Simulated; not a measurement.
# Ag, a composed functional: a self-consistent calculation at fixed positions

Program: an electronic-structure code (development build), plane waves with its own PAW datasets. The cell matches entry 9013053 of the Crystallography Open Database, at 0.963 times its volume per atom.

## Input

Lengths are in Å, energies in eV and positions fractional. Keys for the starting density, mixing and convergence are left out.

```yaml
crystal:
  lattice:
    - [0.0, 2.05964031, 2.05964031]
    - [2.05964031, 0.0, 2.05964031]
    - [2.05964031, 2.05964031, 0.0]
  atoms:
    - { symbol: Ag, position: [0.0, 0.0, 0.0] }
kpoints:
  mp_grid: { grid: [7, 7, 7], shift: [0.0, 0.0, 0.0] }
magnetization:
  spin_polarized: false
scf:
  occupations: { method: fermi_dirac }
  lower_state_search: "off"
hamiltonian:
  pseudopotentials: { kind: paw }
  xc:
    exchange: { pbe: { weight: 1.0, kappa: 0.933, mu: 0.2199 } }
    correlation: lda
basis:
  ecutwfc: 420
```

## Result

- Free energy: -7646.2376 eV per cell, -7646.2376 eV per atom (its zero depends on the PAW datasets)
- Energy extrapolated to zero smearing: -7646.2359 eV per cell
- Valence electrons: 19
- k-points at the start of the run: 20
- Spin: not polarised

Electrons near each atom are the smooth valence density's integral over a sphere (radii in Å: Ag 1.40). The spheres may overlap, only waves up to 11 Å⁻¹ are summed, and the values aren't ionic charges.

| Atom | Electrons |
|---|---|
| Ag 1 | 18.12 |

Long-wave Fourier components of the smooth valence density, as its integral over the cell times exp(-iG·r), in electrons:

| h k l | d, Å | Re | Im |
|---|---|---|---|
| 0 0 1 | 2.378 | 10.3 | 0.00 |
| 0 1 0 | 2.378 | 10.3 | 0.00 |
| 1 0 0 | 2.378 | 10.3 | 0.00 |
| 1 1 1 | 2.378 | 10.3 | 0.00 |
| 0 1 1 | 2.060 | 8.73 | 0.00 |
| 1 0 1 | 2.060 | 8.73 | 0.00 |
| 1 1 0 | 2.060 | 8.73 | 0.00 |
| 1 2 1 | 1.456 | 4.73 | 0.00 |
| 2 1 1 | 1.456 | 4.73 | 0.00 |
| 0 1 -1 | 1.456 | 4.73 | 0.00 |
| 1 0 -1 | 1.456 | 4.73 | 0.00 |
| 1 1 2 | 1.456 | 4.73 | 0.00 |
| 1 -1 0 | 1.456 | 4.73 | 0.00 |
| 1 1 -1 | 1.242 | 3.03 | 0.00 |

This state isn't known to be the ground state.
